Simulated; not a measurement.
# Be8Si2, r2SCAN: a self-consistent calculation at fixed positions

Program: an electronic-structure code (development build), plane waves with its own PAW datasets. The cell is a known structure type with other elements put in, at an estimated volume. It was generated, and needn't be a real material.

## Input

Lengths are in Å, energies in eV and positions fractional. Keys for the starting density, mixing and convergence are left out.

```yaml
crystal:
  lattice:
    - [3.592794, 0.0, 0.0]
    - [0.0, 3.592794, 0.0]
    - [0.0, 0.0, 7.518313]
  atoms:
    - { symbol: Be, position: [0.0, 0.0, 0.0] }
    - { symbol: Be, position: [0.5, 0.5, 0.0] }
    - { symbol: Be, position: [0.0, 0.5, 0.481] }
    - { symbol: Be, position: [0.5, 0.0, 0.519] }
    - { symbol: Si, position: [0.0, 0.5, 0.169] }
    - { symbol: Si, position: [0.5, 0.0, 0.831] }
    - { symbol: Be, position: [0.0, 0.0, 0.304] }
    - { symbol: Be, position: [0.5, 0.5, 0.304] }
    - { symbol: Be, position: [0.5, 0.5, 0.696] }
    - { symbol: Be, position: [0.0, 0.0, 0.696] }
kpoints:
  mp_grid: { grid: [5, 5, 3], shift: [0.5, 0.5, 0.5] }
magnetization:
  spin_polarized: false
scf:
  occupations: { method: fermi_dirac }
  lower_state_search: "off"
hamiltonian:
  pseudopotentials: { kind: paw }
  xc: r2scan
basis:
  ecutwfc: 500
```

## Result

- Free energy: -2020.1816 eV per cell, -202.0182 eV per atom (its zero depends on the PAW datasets)
- Energy extrapolated to zero smearing: -2020.1355 eV per cell
- Valence electrons: 24
- k-points at the start of the run: 12
- Spin: not polarised

Electrons near each atom are the smooth valence density's integral over a sphere (radii in Å: Be 1.31, Si 1.40). The spheres may overlap, only waves up to 11 Å⁻¹ are summed, and the values aren't ionic charges.

| Atom | Electrons |
|---|---|
| Be 1 | 2.43 |
| Be 2 | 2.43 |
| Be 3 | 2.10 |
| Be 4 | 2.10 |
| Si 5 | 4.28 |
| Si 6 | 4.28 |
| Be 7 | 2.42 |
| Be 8 | 2.42 |
| Be 9 | 2.42 |
| Be 10 | 2.42 |

Long-wave Fourier components of the smooth valence density, as its integral over the cell times exp(-iG·r), in electrons:

| h k l | d, Å | Re | Im |
|---|---|---|---|
| 0 0 1 | 7.518 | 1.03 | 0.00 |
| 0 0 2 | 3.759 | -1.22 | 0.00 |
| 0 1 1 | 3.242 | 0.00 | 2.57 |
| 0 1 -1 | 3.242 | 0.00 | -2.57 |
| 1 0 1 | 3.242 | 0.00 | -2.57 |
| 1 0 -1 | 3.242 | 0.00 | 2.57 |
| 0 1 2 | 2.597 | 0.00 | 0.99 |
| 0 1 -2 | 2.597 | 0.00 | -0.99 |
| 1 0 2 | 2.597 | 0.00 | -0.99 |
| 1 0 -2 | 2.597 | 0.00 | 0.99 |
| 1 1 0 | 2.541 | 0.28 | 0.00 |
| 1 -1 0 | 2.541 | 0.28 | 0.00 |
| 0 0 3 | 2.506 | -0.04 | 0.00 |
| 1 1 1 | 2.407 | 0.29 | 0.00 |

This state isn't known to be the ground state.
